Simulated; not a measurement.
# SrRhF6, r2SCAN: a self-consistent calculation at fixed positions

Program: an electronic-structure code (development build), plane waves with its own PAW datasets. The cell is a known structure type with other elements put in, at an estimated volume. It was generated, and needn't be a real material.

## Input

Lengths are in Å, energies in eV and positions fractional. Keys for the starting density, mixing and convergence are left out.

```yaml
crystal:
  lattice:
    - [2.671868, 4.627807, 0.0]
    - [-2.671868, 4.627807, 0.0]
    - [0.0, -3.085205, 4.810893]
  atoms:
    - { symbol: Sr, position: [0.5, 0.5, 0.5] }
    - { symbol: Rh, position: [0.0, 0.0, 0.0] }
    - { symbol: F, position: [0.2352, 0.8902, 0.7615] }
    - { symbol: F, position: [0.6361, 0.2352, 0.7615] }
    - { symbol: F, position: [0.8902, 0.6361, 0.7615] }
    - { symbol: F, position: [0.7648, 0.1098, 0.2385] }
    - { symbol: F, position: [0.3639, 0.7648, 0.2385] }
    - { symbol: F, position: [0.1098, 0.3639, 0.2385] }
kpoints:
  mp_grid: { grid: [4, 4, 4], shift: [0.0, 0.0, 0.0] }
magnetization:
  spin_polarized: false
scf:
  occupations: { method: fermi_dirac, width: 0.0932 }
  lower_state_search: "off"
hamiltonian:
  pseudopotentials: { kind: paw }
  xc: r2scan
basis:
  ecutwfc: 500
```

## Result

- Free energy: -14831.2172 eV per cell, -1853.9022 eV per atom (its zero depends on the PAW datasets)
- Energy extrapolated to zero smearing: -14831.1006 eV per cell
- Valence electrons: 69
- k-points at the start of the run: 14
- Spin: not polarised

Electrons near each atom are the smooth valence density's integral over a sphere (radii in Å: Sr 1.40, Rh 1.40, F 0.96). The spheres may overlap, only waves up to 11 Å⁻¹ are summed, and the values aren't ionic charges.

| Atom | Electrons |
|---|---|
| Sr 1 | 8.51 |
| Rh 2 | 16.44 |
| F 3 | 6.73 |
| F 4 | 6.73 |
| F 5 | 6.73 |
| F 6 | 6.73 |
| F 7 | 6.73 |
| F 8 | 6.73 |

Long-wave Fourier components of the smooth valence density, as the integral over the cell of the density times exp(-iG·r), in electrons:

| h k l | d, Å | Re | Im |
|---|---|---|---|
| 0 0 1 | 4.811 | 9.33 | 0.00 |
| 1 0 0 | 4.407 | 9.03 | 0.00 |
| 1 1 -1 | 4.407 | 9.03 | 0.00 |
| 0 1 0 | 4.407 | 9.03 | 0.00 |
| 1 0 -1 | 3.896 | 23.3 | 0.00 |
| 1 1 0 | 3.896 | 23.3 | 0.00 |
| 0 1 -1 | 3.896 | 23.3 | 0.00 |
| 1 0 1 | 2.845 | 10.3 | 0.00 |
| 0 1 1 | 2.845 | 10.3 | 0.00 |
| 1 1 -2 | 2.845 | 10.3 | 0.00 |
| 1 -1 0 | 2.672 | -0.81 | 0.00 |
| 2 1 -1 | 2.672 | -0.81 | 0.00 |
| 1 2 -1 | 2.672 | -0.81 | 0.00 |
| 0 1 -2 | 2.449 | 3.60 | 0.00 |

This state isn't known to be the ground state.
